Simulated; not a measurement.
# Nb3Sn6, a composed functional: a self-consistent calculation at fixed positions

Program: an electronic-structure code (development build), plane waves with its own PAW datasets. The cell is a known structure type with other elements put in, then strained and with its atoms displaced. It was generated, and needn't be a real material.

## Input

Lengths are in Å, energies in eV and positions fractional. Keys for the starting density, mixing and convergence are left out.

```yaml
crystal:
  lattice:
    - [2.727662, 4.739304, -0.004343]
    - [-2.652519, 4.695921, 0.004852]
    - [-0.012556, 0.000401, 7.42198]
  atoms:
    - { symbol: Nb, position: [0.501249, 0.493616, 0.496548] }
    - { symbol: Nb, position: [0.541413, 0.97614, 0.852598] }
    - { symbol: Nb, position: [0.986525, 0.531397, 0.160541] }
    - { symbol: Sn, position: [0.140018, 0.193468, 0.543326] }
    - { symbol: Sn, position: [0.873621, 0.273609, 0.791535] }
    - { symbol: Sn, position: [0.686918, 0.187333, 0.118335] }
    - { symbol: Sn, position: [0.862166, 0.854953, 0.511672] }
    - { symbol: Sn, position: [0.076188, 0.676029, 0.785075] }
    - { symbol: Sn, position: [0.342021, 0.885487, 0.158152] }
kpoints:
  mp_grid: { grid: [4, 4, 3], shift: [0.5, 0.5, 0.0] }
magnetization:
  spin_polarized: false
scf:
  occupations: { method: methfessel_paxton, width: 0.0163 }
  lower_state_search: "off"
hamiltonian:
  pseudopotentials: { kind: paw }
  xc: { exchange: r2scan, correlation: pbe }
basis:
  ecutwfc: 500
```

## Result

- Free energy: -49912.1731 eV per cell, -5545.7970 eV per atom (its zero depends on the PAW datasets)
- Energy extrapolated to zero smearing: -49912.1732 eV per cell
- Valence electrons: 123
- k-points at the start of the run: 24
- Spin: not polarised

Electrons near each atom are the smooth valence density's integral over a sphere (radii in Å: Nb 1.40, Sn 1.40). The spheres may overlap, only waves up to 11 Å⁻¹ are summed, and the values aren't ionic charges.

| Atom | Electrons |
|---|---|
| Nb 1 | 11.17 |
| Nb 2 | 11.48 |
| Nb 3 | 11.09 |
| Sn 4 | 12.66 |
| Sn 5 | 12.79 |
| Sn 6 | 12.42 |
| Sn 7 | 12.66 |
| Sn 8 | 12.79 |
| Sn 9 | 12.35 |

Long-wave Fourier components of the smooth valence density, as its integral over the cell times exp(-iG·r), in electrons:

| h k l | d, Å | Re | Im |
|---|---|---|---|
| 0 0 1 | 7.422 | -0.97 | 8.84 |
| 1 1 0 | 4.717 | -1.37 | 2.91 |
| 1 0 0 | 4.706 | 11.6 | 7.03 |
| 0 1 0 | 4.641 | 6.72 | -2.48 |
| 1 1 1 | 3.981 | -8.16 | -1.95 |
| 1 1 -1 | 3.981 | -0.37 | 0.64 |
| 1 0 -1 | 3.979 | -3.54 | -6.23 |
| 1 0 1 | 3.969 | -9.23 | 15.3 |
| 0 1 1 | 3.941 | 7.89 | 0.47 |
| 0 1 -1 | 3.930 | 3.05 | -1.56 |
| 0 0 2 | 3.711 | 0.07 | -14.9 |
| 1 0 -2 | 2.918 | -4.39 | 4.53 |
| 1 1 2 | 2.917 | -2.58 | 1.44 |
| 1 1 -2 | 2.916 | 6.08 | 5.56 |

This state isn't known to be the ground state.
